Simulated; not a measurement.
# P4Si4, PBE: a self-consistent calculation at fixed positions

Program: an electronic-structure code (development build), plane waves with its own PAW datasets. The cell is strained, with displaced atoms. It was generated, and needn't be a real material.

## Input

Lengths are in Å, energies in eV and positions fractional. Keys for the starting density, mixing and convergence are left out.

```yaml
crystal:
  lattice:
    - [-2.57038, 0.084205, 2.585169]
    - [2.762336, -5.394392, 2.608716]
    - [2.481285, 5.28175, 2.664483]
  atoms:
    - { symbol: P, position: [0.006172, 0.138683, 0.39103] }
    - { symbol: P, position: [0.99295, 0.617241, 0.877521] }
    - { symbol: P, position: [0.487794, 0.107532, 0.885929] }
    - { symbol: P, position: [0.497468, 0.627803, 0.372241] }
    - { symbol: Si, position: [0.007151, 0.006809, 0.006403] }
    - { symbol: Si, position: [0.01095, 0.497653, 0.505378] }
    - { symbol: Si, position: [0.48956, 0.99032, 0.507728] }
    - { symbol: Si, position: [0.507665, 0.481015, 0.989136] }
kpoints:
  mp_grid: { grid: [5, 3, 3], shift: [0.0, 0.5, 0.0] }
magnetization:
  spin_polarized: false
scf:
  occupations: { method: cold, width: 0.0462 }
  lower_state_search: "off"
hamiltonian:
  pseudopotentials: { kind: paw }
  xc: pbe
basis:
  ecutwfc: 420
```

## Result

- Free energy: -5563.9170 eV per cell, -695.4896 eV per atom (its zero depends on the PAW datasets)
- Energy extrapolated to zero smearing: -5563.9171 eV per cell
- Valence electrons: 36
- k-points at the start of the run: 23
- Spin: not polarised

Electrons near each atom are the smooth valence density's integral over a sphere (radii in Å: P 1.39, Si 1.40). The spheres may overlap, only waves up to 11 Å⁻¹ are summed, and the values aren't ionic charges.

| Atom | Electrons |
|---|---|
| P 1 | 4.85 |
| P 2 | 4.88 |
| P 3 | 5.03 |
| P 4 | 4.87 |
| Si 5 | 3.78 |
| Si 6 | 3.72 |
| Si 7 | 3.64 |
| Si 8 | 3.67 |

Long-wave Fourier components of the smooth valence density, as its integral over the cell times exp(-iG·r), in electrons:

| h k l | d, Å | Re | Im |
|---|---|---|---|
| 0 1 0 | 6.187 | -0.03 | -0.34 |
| 0 0 1 | 6.014 | 0.03 | 0.34 |
| 0 1 -1 | 5.332 | 0.26 | -0.26 |
| 0 1 1 | 3.717 | 0.09 | -0.02 |
| 1 0 0 | 3.643 | 0.02 | -0.45 |
| 0 2 -1 | 3.245 | 0.86 | -0.88 |
| 0 1 -2 | 3.170 | 0.51 | -0.27 |
| 1 -1 0 | 3.168 | -0.18 | 0.04 |
| 1 0 1 | 3.159 | -0.25 | 0.29 |
| 1 1 0 | 3.111 | -0.53 | -0.72 |
| 0 2 0 | 3.093 | 4.68 | -7.11 |
| 1 -1 1 | 3.074 | 4.21 | -7.75 |
| 1 0 -1 | 3.074 | -0.18 | 0.08 |
| 0 0 2 | 3.007 | 4.82 | 7.04 |

This state isn't known to be the ground state.
